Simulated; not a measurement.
# Ce2N2S2, PBE: a self-consistent calculation at fixed positions

Program: an electronic-structure code (development build), plane waves with its own PAW datasets. The cell is a known structure type with other elements put in, at an estimated volume. It was generated, and needn't be a real material.

## Input

Lengths are in Å, energies in eV and positions fractional. Keys for the starting density, mixing and convergence are left out.

```yaml
crystal:
  lattice:
    - [3.82774269, 0.0, 0.0]
    - [0.0, 3.82774269, 0.0]
    - [0.0, 0.0, 7.32458375]
  atoms:
    - { symbol: Ce, position: [0.5, 0.0, 0.155] }
    - { symbol: Ce, position: [0.0, 0.5, 0.845] }
    - { symbol: "N", position: [0.0, 0.0, 0.0] }
    - { symbol: "N", position: [0.5, 0.5, 0.0] }
    - { symbol: S, position: [0.5, 0.0, 0.631] }
    - { symbol: S, position: [0.0, 0.5, 0.369] }
kpoints:
  mp_grid: { grid: [5, 5, 3], shift: [0.0, 0.0, 0.0] }
magnetization:
  spin_polarized: true
scf:
  occupations: { method: fermi_dirac }
hamiltonian:
  pseudopotentials: { kind: paw }
  xc: pbe
basis:
  ecutwfc: 420
```

## Result

- Free energy: -15729.8217 eV per cell, -2621.6369 eV per atom (its zero depends on the PAW datasets)
- Energy extrapolated to zero smearing: -15729.7181 eV per cell
- Valence electrons: 46
- k-points at the start of the run: 12
- Spin: collinear, with every site's spin moment under 0.01 μB

Electrons near each atom are the smooth valence density's integral over a sphere (radii in Å: Ce 1.40, N 1.02, S 1.32). The spheres may overlap, only waves up to 11 Å⁻¹ are summed, and the values aren't ionic charges.

| Atom | Electrons |
|---|---|
| Ce 1 | 9.65 |
| Ce 2 | 9.65 |
| N 3 | 4.98 |
| N 4 | 4.98 |
| S 5 | 5.06 |
| S 6 | 5.06 |

Long-wave Fourier components of the smooth valence density, as its integral over the cell times exp(-iG·r), in electrons:

| h k l | d, Å | Re | Im |
|---|---|---|---|
| 0 0 1 | 7.325 | 13.6 | 0.00 |
| 0 0 2 | 3.662 | 3.00 | 0.00 |
| 0 1 1 | 3.392 | 0.00 | -4.48 |
| 0 1 -1 | 3.392 | 0.00 | 4.48 |
| 1 0 1 | 3.392 | 0.00 | 4.48 |
| 1 0 -1 | 3.392 | 0.00 | -4.48 |
| 1 1 0 | 2.707 | -5.29 | 0.00 |
| 1 -1 0 | 2.707 | -5.29 | 0.00 |
| 0 1 2 | 2.646 | 0.00 | -10.7 |
| 0 1 -2 | 2.646 | 0.00 | 10.7 |
| 1 0 2 | 2.646 | 0.00 | 10.7 |
| 1 0 -2 | 2.646 | 0.00 | -10.7 |
| 1 1 1 | 2.539 | 4.67 | 0.00 |
| 1 1 -1 | 2.539 | 4.67 | 0.00 |

This state isn't known to be the ground state. An open f shell has many self-consistent states, and a run often ends in a higher one.
